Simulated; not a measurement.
# In4Zr4Sn4, PBEsol: a self-consistent calculation at fixed positions

Program: an electronic-structure code (development build), plane waves with its own PAW datasets. The cell is a known structure type with other elements put in, at an estimated volume, with no exact symmetry. It was generated, and needn't be a real material.

## Input

Lengths are in Å, energies in eV and positions fractional. Keys for the starting density, mixing and convergence are left out.

```yaml
crystal:
  lattice:
    - [4.42579775, 0.02166021, -0.01447285]
    - [-2.19414097, 3.78150366, -0.0010844]
    - [-0.05934354, -0.03939518, 18.06479022]
  atoms:
    - { symbol: In, position: [0.339159, 0.658306, 0.163203] }
    - { symbol: In, position: [0.689751, 0.350471, 0.66055] }
    - { symbol: In, position: [0.342152, 0.666433, 0.337659] }
    - { symbol: In, position: [0.663957, 0.330095, 0.840534] }
    - { symbol: Zr, position: [0.995448, 0.993227, 0.998585] }
    - { symbol: Zr, position: [0.994753, 0.000996, 0.500642] }
    - { symbol: Sn, position: [0.335861, 0.658671, 0.615052] }
    - { symbol: Sn, position: [0.673177, 0.346338, 0.117869] }
    - { symbol: Sn, position: [0.344935, 0.669063, 0.8851] }
    - { symbol: Sn, position: [0.665814, 0.334701, 0.383231] }
    - { symbol: Zr, position: [0.006619, 0.005756, 0.250213] }
    - { symbol: Zr, position: [0.002136, 0.005337, 0.751001] }
kpoints:
  mp_grid: { grid: [5, 5, 1], shift: [0.5, 0.5, 0.5] }
magnetization:
  spin_polarized: false
scf:
  occupations: { method: fermi_dirac }
  lower_state_search: "off"
hamiltonian:
  pseudopotentials: { kind: paw }
  xc: pbesol
basis:
  ecutwfc: 420
```

## Result

- Free energy: -62411.5631 eV per cell, -5200.9636 eV per atom (its zero depends on the PAW datasets)
- Energy extrapolated to zero smearing: -62411.3821 eV per cell
- Valence electrons: 156
- k-points at the start of the run: 13
- Spin: not polarised

Electrons near each atom are the smooth valence density's integral over a sphere (radii in Å: In 1.40, Zr 1.40, Sn 1.40). The spheres may overlap, only waves up to 11 Å⁻¹ are summed, and the values aren't ionic charges.

| Atom | Electrons |
|---|---|
| In 1 | 11.79 |
| In 2 | 11.77 |
| In 3 | 11.79 |
| In 4 | 11.78 |
| Zr 5 | 9.75 |
| Zr 6 | 9.75 |
| Sn 7 | 12.42 |
| Sn 8 | 12.42 |
| Sn 9 | 12.43 |
| Sn 10 | 12.42 |
| Zr 11 | 9.99 |
| Zr 12 | 9.96 |

Long-wave Fourier components of the smooth valence density, as its integral over the cell times exp(-iG·r), in electrons:

| h k l | d, Å | Re | Im |
|---|---|---|---|
| 0 0 1 | 18.064 | 0.02 | -0.38 |
| 0 0 2 | 9.032 | -15.6 | 0.38 |
| 0 0 3 | 6.021 | -0.30 | 2.15 |
| 0 0 4 | 4.516 | -32.1 | 0.53 |
| 1 0 0 | 3.839 | -8.05 | 1.62 |
| 1 -1 0 | 3.806 | -5.59 | 1.44 |
| 0 1 0 | 3.792 | -10.1 | 0.22 |
| 1 0 -1 | 3.761 | 3.91 | -1.08 |
| 1 0 1 | 3.749 | -5.15 | 1.07 |
| 1 -1 -1 | 3.727 | -3.23 | 0.03 |
| 1 -1 1 | 3.722 | 4.11 | -1.16 |
| 0 1 -1 | 3.715 | -3.54 | 0.01 |
| 0 1 1 | 3.708 | 4.18 | 0.78 |
| 0 0 5 | 3.613 | 0.26 | 1.14 |

This state isn't known to be the ground state.
